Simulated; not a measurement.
# Se8Rh3, RPBE: a self-consistent calculation at fixed positions

Program: an electronic-structure code (development build), plane waves with its own PAW datasets. The cell is strained, with displaced atoms. It was generated, and needn't be a real material.

## Input

Lengths are in Å, energies in eV and positions fractional. Keys for the starting density, mixing and convergence are left out.

```yaml
crystal:
  lattice:
    - [4.157777, 2.398205, 3.354857]
    - [-4.137508, 2.379419, 3.343013]
    - [-0.006134, -4.768552, 3.342359]
  atoms:
    - { symbol: Se, position: [0.895384, 0.054085, 0.621645] }
    - { symbol: Se, position: [0.668377, 0.871772, 0.151636] }
    - { symbol: Se, position: [0.12709, 0.630626, 0.894671] }
    - { symbol: Se, position: [0.16291, 0.91431, 0.404025] }
    - { symbol: Se, position: [0.386816, 0.088949, 0.882684] }
    - { symbol: Se, position: [0.88532, 0.343236, 0.105641] }
    - { symbol: Rh, position: [0.456309, 0.467389, 0.002444] }
    - { symbol: Rh, position: [0.983687, 0.49769, 0.479823] }
    - { symbol: Rh, position: [0.494374, 0.045527, 0.49635] }
    - { symbol: Se, position: [0.384536, 0.429207, 0.404272] }
    - { symbol: Se, position: [0.648932, 0.612955, 0.604024] }
kpoints:
  mp_grid: { grid: [3, 3, 3], shift: [0.0, 0.0, 0.0] }
magnetization:
  spin_polarized: false
scf:
  occupations: { method: gaussian, width: 0.022 }
  lower_state_search: "off"
hamiltonian:
  pseudopotentials: { kind: paw }
  xc: rpbe
basis:
  ecutwfc: 420
```

## Result

- Free energy: -63030.4233 eV per cell, -5730.0385 eV per atom (its zero depends on the PAW datasets)
- Energy extrapolated to zero smearing: -63030.4227 eV per cell
- Valence electrons: 179
- k-points at the start of the run: 14
- Spin: not polarised

Electrons near each atom are the smooth valence density's integral over a sphere (radii in Å: Se 1.40, Rh 1.40). The spheres may overlap, only waves up to 11 Å⁻¹ are summed, and the values aren't ionic charges.

| Atom | Electrons |
|---|---|
| Se 1 | 15.24 |
| Se 2 | 14.96 |
| Se 3 | 15.16 |
| Se 4 | 15.55 |
| Se 5 | 15.18 |
| Se 6 | 14.99 |
| Rh 7 | 16.56 |
| Rh 8 | 16.58 |
| Rh 9 | 16.84 |
| Se 10 | 15.50 |
| Se 11 | 15.46 |

Long-wave Fourier components of the smooth valence density, as its integral over the cell times exp(-iG·r), in electrons:

| h k l | d, Å | Re | Im |
|---|---|---|---|
| 1 0 0 | 5.856 | -11.8 | -2.17 |
| 0 1 0 | 5.827 | -8.77 | -0.52 |
| 0 0 1 | 5.823 | -18.3 | -2.15 |
| 1 -1 0 | 4.148 | -5.91 | -2.71 |
| 1 0 -1 | 4.144 | -10.6 | -3.63 |
| 0 1 -1 | 4.128 | -10.4 | -7.20 |
| 1 0 1 | 4.114 | -4.53 | -1.54 |
| 1 1 0 | 4.113 | -9.32 | 6.15 |
| 0 1 1 | 4.110 | -14.0 | -0.45 |
| 1 -1 -1 | 3.381 | -15.3 | 6.77 |
| 1 -1 1 | 3.375 | 1.41 | 9.05 |
| 1 1 -1 | 3.373 | 3.73 | 5.44 |
| 1 1 1 | 3.347 | -2.69 | 7.65 |
| 2 0 0 | 2.928 | 22.8 | 11.0 |

This state isn't known to be the ground state.
